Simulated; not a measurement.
# F6Hf, revPBE0: a self-consistent calculation at fixed positions

Program: an electronic-structure code (development build), plane waves with its own PAW datasets. The cell is a crystal's, with a point defect. It was generated, and needn't be a real material.

## Input

Lengths are in Å, energies in eV and positions fractional. Keys for the starting density, mixing and convergence are left out.

```yaml
crystal:
  lattice:
    - [-0.005358, 3.945087, 3.966024]
    - [3.892073, 0.035373, 3.925293]
    - [3.951974, 3.964256, -0.024527]
  atoms:
    - { symbol: F, position: [0.263231, 0.210771, 0.775001] }
    - { symbol: F, position: [0.717589, 0.759273, 0.261769] }
    - { symbol: F, position: [0.791622, 0.231264, 0.234149] }
    - { symbol: F, position: [0.25327, 0.759723, 0.732829] }
    - { symbol: F, position: [0.252641, 0.75275, 0.24784] }
    - { symbol: F, position: [0.716196, 0.272789, 0.741364] }
    - { symbol: Hf, position: [0.00737, 0.018543, 0.972057] }
kpoints:
  mp_grid: { grid: [2, 2, 2], shift: [0, 0, 0] }
magnetization:
  spin_polarized: false
scf:
  occupations: { method: fermi_dirac, width: 0.1015 }
hamiltonian:
  pseudopotentials: { kind: paw }
  xc: revpbe0
basis:
  ecutwfc: 420
```

## Result

The hybrid ran on the mesh above. Its free energy and density were then corrected to a 4×4×4 mesh, by adding the change that a revPBE run showed between the two meshes.

- Free energy: -20578.4793 eV per cell, -2939.7828 eV per atom (its zero depends on the PAW datasets)
- Valence electrons: 68
- k-points at the start of the run: 8
- Spin: not polarised

Electrons near each atom are the smooth valence density's integral over a sphere (radii in Å: F 0.96, Hf 1.40). The spheres may overlap, only waves up to 11 Å⁻¹ are summed, and the values aren't ionic charges.

| Atom | Electrons |
|---|---|
| F 1 | 6.83 |
| F 2 | 6.51 |
| F 3 | 6.73 |
| F 4 | 6.63 |
| F 5 | 6.56 |
| F 6 | 6.57 |
| Hf 7 | 24.90 |

Long-wave Fourier components of the smooth valence density, as its integral over the cell times exp(-iG·r), in electrons:

| h k l | d, Å | Re | Im |
|---|---|---|---|
| 0 0 1 | 4.589 | 20.9 | 3.61 |
| 1 0 0 | 4.559 | 19.2 | -1.50 |
| 1 1 1 | 4.551 | 19.2 | 0.04 |
| 0 1 0 | 4.497 | 23.0 | -2.31 |
| 1 1 0 | 3.958 | 31.8 | -6.26 |
| 1 0 1 | 3.937 | 31.9 | -0.17 |
| 0 1 1 | 3.924 | 31.9 | -1.26 |
| 1 0 -1 | 2.810 | 6.17 | -2.28 |
| 1 1 2 | 2.799 | 5.93 | 0.42 |
| 2 1 1 | 2.797 | 6.26 | -4.64 |
| 0 1 -1 | 2.785 | 5.97 | -6.56 |
| 1 2 1 | 2.764 | 6.10 | -3.58 |
| 1 -1 0 | 2.760 | 6.22 | 0.68 |
| 1 1 -1 | 2.395 | 13.9 | -4.86 |

This state isn't known to be the ground state.
